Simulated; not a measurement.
# In10Li4, r2SCAN: a self-consistent calculation at fixed positions

Program: an electronic-structure code (development build), plane waves with its own PAW datasets. The cell is a known structure type with other elements put in, then strained and with its atoms displaced. It was generated, and needn't be a real material.

## Input

Lengths are in Å, energies in eV and positions fractional. Keys for the starting density, mixing and convergence are left out.

```yaml
crystal:
  lattice:
    - [9.958112, 0.047712, -0.150372]
    - [0.047712, 9.893373, 0.063941]
    - [-0.045738, 0.019449, 3.023636]
  atoms:
    - { symbol: In, position: [0.287318, 0.43862, 0.013396] }
    - { symbol: In, position: [0.567051, 0.290832, 0.036549] }
    - { symbol: In, position: [0.693005, 0.58097, 0.999417] }
    - { symbol: In, position: [0.44247, 0.712373, 0.987866] }
    - { symbol: In, position: [0.788536, 0.065735, 0.933918] }
    - { symbol: In, position: [0.057738, 0.166697, 0.009243] }
    - { symbol: In, position: [0.21922, 0.934022, 0.970228] }
    - { symbol: In, position: [0.928548, 0.817878, 0.893548] }
    - { symbol: Li, position: [0.191661, 0.669084, 0.514761] }
    - { symbol: Li, position: [0.343833, 0.197561, 0.550548] }
    - { symbol: Li, position: [0.837779, 0.331857, 0.482257] }
    - { symbol: Li, position: [0.649767, 0.830908, 0.539965] }
    - { symbol: In, position: [0.021146, 0.46821, 0.979391] }
    - { symbol: In, position: [0.480985, 0.983394, 0.128743] }
kpoints:
  mp_grid: { grid: [2, 2, 6], shift: [0.5, 0.5, 0.0] }
magnetization:
  spin_polarized: false
scf:
  occupations: { method: fermi_dirac }
  lower_state_search: "off"
hamiltonian:
  pseudopotentials: { kind: paw }
  xc: r2scan
basis:
  ecutwfc: 500
```

## Result

- Free energy: -56939.9092 eV per cell, -4067.1364 eV per atom (its zero depends on the PAW datasets)
- Energy extrapolated to zero smearing: -56939.8196 eV per cell
- Valence electrons: 142
- k-points at the start of the run: 12
- Spin: not polarised

Electrons near each atom are the smooth valence density's integral over a sphere (radii in Å: In 1.40, Li 1.40). The spheres may overlap, only waves up to 11 Å⁻¹ are summed, and the values aren't ionic charges.

| Atom | Electrons |
|---|---|
| In 1 | 11.56 |
| In 2 | 11.46 |
| In 3 | 11.47 |
| In 4 | 11.60 |
| In 5 | 11.53 |
| In 6 | 11.52 |
| In 7 | 11.58 |
| In 8 | 11.44 |
| Li 9 | 2.68 |
| Li 10 | 2.73 |
| Li 11 | 2.70 |
| Li 12 | 2.88 |
| In 13 | 11.56 |
| In 14 | 11.65 |

Long-wave Fourier components of the smooth valence density, as its integral over the cell times exp(-iG·r), in electrons:

| h k l | d, Å | Re | Im |
|---|---|---|---|
| 1 0 0 | 9.954 | -2.77 | -2.31 |
| 0 1 0 | 9.892 | 5.29 | 0.63 |
| 1 1 0 | 7.052 | 0.49 | -4.00 |
| 1 -1 0 | 6.982 | 0.47 | 6.41 |
| 2 0 0 | 4.977 | 8.76 | -0.64 |
| 0 2 0 | 4.946 | 10.8 | 4.41 |
| 2 1 0 | 4.464 | -9.77 | 5.07 |
| 1 2 0 | 4.447 | 18.7 | -4.05 |
| 2 -1 0 | 4.429 | 13.8 | 8.47 |
| 1 -2 0 | 4.412 | -8.37 | -6.48 |
| 2 2 0 | 3.526 | -24.8 | 2.17 |
| 2 -2 0 | 3.491 | -13.0 | -5.09 |
| 3 0 0 | 3.318 | 1.83 | -0.39 |
| 0 3 0 | 3.297 | -2.00 | -3.15 |

This state isn't known to be the ground state.
